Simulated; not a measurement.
# Se4Pd2I2, LDA with spin-orbit coupling: a self-consistent calculation at fixed positions

Program: an electronic-structure code (development build), plane waves with its own PAW datasets. The cell is a known structure type with other elements put in, at an estimated volume. It was generated, and needn't be a real material.

## Input

Lengths are in Å, energies in eV and positions fractional. Keys for the starting density, mixing and convergence are left out.

```yaml
crystal:
  lattice:
    - [3.829735, 0.0, 0.0]
    - [0.0, 11.877277, 0.0]
    - [0.0, 0.0, 4.476522]
  atoms:
    - { symbol: Se, position: [0.5, 0.08158, 0.19745] }
    - { symbol: Se, position: [0.5, 0.41842, 0.19745] }
    - { symbol: Se, position: [0.5, 0.91842, 0.80255] }
    - { symbol: Se, position: [0.5, 0.58158, 0.80255] }
    - { symbol: Pd, position: [0.0, 0.0, 0.5], spin: 1, spin_axis: [0.0, 0.0, 1.0] }
    - { symbol: Pd, position: [0.0, 0.5, 0.5], spin: 1, spin_axis: [0.0, 0.0, 1.0] }
    - { symbol: I, position: [0.0, 0.25, 0.73103] }
    - { symbol: I, position: [0.0, 0.75, 0.26897] }
kpoints:
  mp_grid: { grid: [5, 2, 4], shift: [0.0, 0.5, 0.5] }
magnetization:
  noncollinear: true
  spin_orbit: true
scf:
  occupations: { method: fermi_dirac, width: 0.0141 }
hamiltonian:
  pseudopotentials: { kind: paw_fr }
  xc: lda
basis:
  ecutwfc: 420
```

## Result

- Free energy: -49945.2217 eV per cell, -6243.1527 eV per atom (its zero depends on the PAW datasets)
- Energy extrapolated to zero smearing: -49945.2191 eV per cell
- Valence electrons: 134
- k-points at the start of the run: 6
- Spin: spinor wavefunctions, with every site's spin moment under 0.01 μB

Electrons near each atom are the smooth valence density's integral over a sphere (radii in Å: Se 1.40, Pd 1.40, I 1.40). The spheres may overlap, only waves up to 11 Å⁻¹ are summed, and the values aren't ionic charges.

| Atom | Electrons |
|---|---|
| Se 1 | 14.82 |
| Se 2 | 14.82 |
| Se 3 | 14.82 |
| Se 4 | 14.82 |
| Pd 5 | 17.29 |
| Pd 6 | 17.29 |
| I 7 | 14.97 |
| I 8 | 14.97 |

Long-wave Fourier components of the smooth valence density, as its integral over the cell times exp(-iG·r), in electrons:

| h k l | d, Å | Re | Im |
|---|---|---|---|
| 0 2 0 | 5.939 | 32.1 | 0.00 |
| 0 0 1 | 4.476 | -15.2 | 0.00 |
| 0 1 1 | 4.189 | 1.43 | 0.00 |
| 0 1 -1 | 4.189 | -1.43 | 0.00 |
| 1 0 0 | 3.830 | 2.01 | 0.00 |
| 0 2 1 | 3.575 | -15.4 | 0.00 |
| 0 2 -1 | 3.575 | -15.4 | 0.00 |
| 1 2 0 | 3.219 | -20.3 | 0.00 |
| 1 -2 0 | 3.219 | -20.3 | 0.00 |
| 0 4 0 | 2.969 | 23.4 | 0.00 |
| 0 3 1 | 2.966 | -60.5 | 0.00 |
| 0 3 -1 | 2.966 | 60.5 | 0.00 |
| 1 0 1 | 2.910 | -38.7 | 0.00 |
| 1 0 -1 | 2.910 | -38.7 | 0.00 |

This state isn't known to be the ground state.
